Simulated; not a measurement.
# SrSn2P2, HSE06: a self-consistent calculation at fixed positions

Program: an electronic-structure code (development build), plane waves with its own PAW datasets. The cell is a known structure type with other elements put in, at an estimated volume, with no exact symmetry. It was generated, and needn't be a real material.

## Input

Lengths are in Å, energies in eV and positions fractional. Keys for the starting density, mixing and convergence are left out.

```yaml
crystal:
  lattice:
    - [2.06915039, 3.5096518, 0.00717245]
    - [-2.01632691, 3.47915405, -0.01511167]
    - [0.02961408, -2.33931579, 8.50995467]
  atoms:
    - { symbol: Sr, position: [0.983891, 0.026315, 0.985717] }
    - { symbol: Sn, position: [0.220025, 0.20106, 0.622962] }
    - { symbol: Sn, position: [0.790972, 0.787509, 0.380345] }
    - { symbol: P, position: [0.403174, 0.386122, 0.224633] }
    - { symbol: P, position: [0.583254, 0.592871, 0.754257] }
kpoints:
  mp_grid: { grid: [3, 3, 1], shift: [0, 0, 0] }
magnetization:
  spin_polarized: false
scf:
  occupations: { method: fermi_dirac }
hamiltonian:
  pseudopotentials: { kind: paw }
  xc: hse06
basis:
  ecutwfc: 420
```

## Result

The hybrid ran on the mesh above. Its free energy and density were then corrected to a 5×5×2 mesh, by adding the change that a PBE run showed between the two meshes.

- Free energy: -17118.2122 eV per cell, -3423.6424 eV per atom (its zero depends on the PAW datasets)
- Valence electrons: 48
- k-points at the start of the run: 5
- Spin: not polarised

Electrons near each atom are the smooth valence density's integral over a sphere (radii in Å: Sr 1.40, Sn 1.40, P 1.39). The spheres may overlap, only waves up to 11 Å⁻¹ are summed, and the values aren't ionic charges.

| Atom | Electrons |
|---|---|
| Sr 1 | 8.06 |
| Sn 2 | 12.31 |
| Sn 3 | 12.20 |
| P 4 | 4.51 |
| P 5 | 4.63 |

Long-wave Fourier components of the smooth valence density, as its integral over the cell times exp(-iG·r), in electrons:

| h k l | d, Å | Re | Im |
|---|---|---|---|
| 0 0 1 | 8.507 | -9.05 | 1.02 |
| 0 0 2 | 4.253 | 1.39 | 0.32 |
| 1 0 0 | 3.520 | 5.36 | 0.22 |
| 0 1 0 | 3.466 | 6.39 | -0.98 |
| 1 1 -1 | 3.463 | 6.61 | -0.94 |
| 1 0 -1 | 3.413 | -7.57 | 0.38 |
| 0 1 -1 | 3.388 | -7.82 | -2.02 |
| 1 1 0 | 3.368 | -8.92 | -0.24 |
| 1 0 1 | 3.113 | 10.8 | 0.27 |
| 1 1 -2 | 3.068 | 9.66 | -0.94 |
| 0 1 1 | 3.057 | 9.84 | -0.51 |
| 0 1 -2 | 2.903 | 22.6 | -0.83 |
| 1 0 -2 | 2.903 | 23.1 | -0.83 |
| 1 1 1 | 2.880 | 22.8 | 0.55 |

This state isn't known to be the ground state.
